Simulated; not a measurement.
# F4K2Mo, PBE with spin-orbit coupling: a self-consistent calculation at fixed positions

Program: an electronic-structure code (development build), plane waves with its own PAW datasets. The cell is a known structure type with other elements put in, at an estimated volume. It was generated, and needn't be a real material.

## Input

Lengths are in Å, energies in eV and positions fractional. Keys for the starting density, mixing and convergence are left out.

```yaml
crystal:
  lattice:
    - [0.0, 4.163751, 0.0]
    - [4.163751, 0.0, 0.0]
    - [2.081876, 2.081876, -6.390711]
  atoms:
    - { symbol: F, position: [0.0, 0.5, 0.0] }
    - { symbol: F, position: [0.5, 0.0, 0.0] }
    - { symbol: K, position: [0.3569, 0.3569, 0.2862] }
    - { symbol: K, position: [0.6431, 0.6431, 0.7138] }
    - { symbol: Mo, position: [0.0, 0.0, 0.0], spin: 2, spin_axis: [0.29588, 0.29588, -0.90825] }
    - { symbol: F, position: [0.1523, 0.1523, 0.6954] }
    - { symbol: F, position: [0.8477, 0.8477, 0.3046] }
kpoints:
  mp_grid: { grid: [5, 5, 3], shift: [0.0, 0.0, 0.0] }
magnetization:
  noncollinear: true
  spin_orbit: true
scf:
  occupations: { method: fermi_dirac }
hamiltonian:
  pseudopotentials: { kind: paw_fr }
  xc: pbe
basis:
  ecutwfc: 420
```

## Result

- Free energy: -11269.1322 eV per cell, -1609.8760 eV per atom (its zero depends on the PAW datasets)
- Energy extrapolated to zero smearing: -11269.0883 eV per cell
- Valence electrons: 60
- k-points at the start of the run: 24
- Spin: spinor wavefunctions
- Total spin moment of the cell: about (1.6, 1.6, 0.0) μB

Electrons near each atom are the smooth valence density's integral over a sphere (radii in Å: F 0.96, K 1.40, Mo 1.40). The spheres may overlap, only waves up to 11 Å⁻¹ are summed, and the values aren't ionic charges. The spin moments are the program's own, under a smooth weight round each atom that overlaps its neighbours', so an atom can show some of a neighbour's spin and they needn't add up to the total.

| Atom | Electrons | Spin moment (x, y, z), μB |
|---|---|---|
| F 1 | 6.77 | 0.15, 0.15, 0.00 |
| F 2 | 6.77 | 0.15, 0.15, 0.00 |
| K 3 | 7.87 | 0.01, 0.01, 0.00 |
| K 4 | 7.87 | 0.01, 0.01, 0.00 |
| Mo 5 | 13.22 | 1.04, 1.04, -0.03 |
| F 6 | 6.76 | 0.15, 0.15, 0.00 |
| F 7 | 6.76 | 0.15, 0.15, 0.00 |

Long-wave Fourier components of the smooth valence density, as its integral over the cell times exp(-iG·r), in electrons:

| h k l | d, Å | Re | Im |
|---|---|---|---|
| 0 0 1 | 6.391 | 17.5 | 0.00 |
| 0 1 1 | 3.959 | 9.09 | 0.00 |
| 1 0 1 | 3.959 | 9.09 | 0.00 |
| 0 1 0 | 3.959 | 9.09 | 0.00 |
| 1 0 0 | 3.959 | 9.09 | 0.00 |
| 0 0 2 | 3.195 | 1.19 | 0.00 |
| 0 1 2 | 2.978 | 6.20 | 0.00 |
| 1 0 2 | 2.978 | 6.20 | 0.00 |
| 0 1 -1 | 2.978 | 6.20 | 0.00 |
| 1 0 -1 | 2.978 | 6.20 | 0.00 |
| 1 -1 0 | 2.944 | 17.7 | 0.00 |
| 1 1 1 | 2.944 | 17.7 | 0.00 |
| 1 1 2 | 2.674 | -8.91 | 0.00 |
| 1 -1 1 | 2.674 | -8.91 | 0.00 |

This state isn't known to be the ground state.
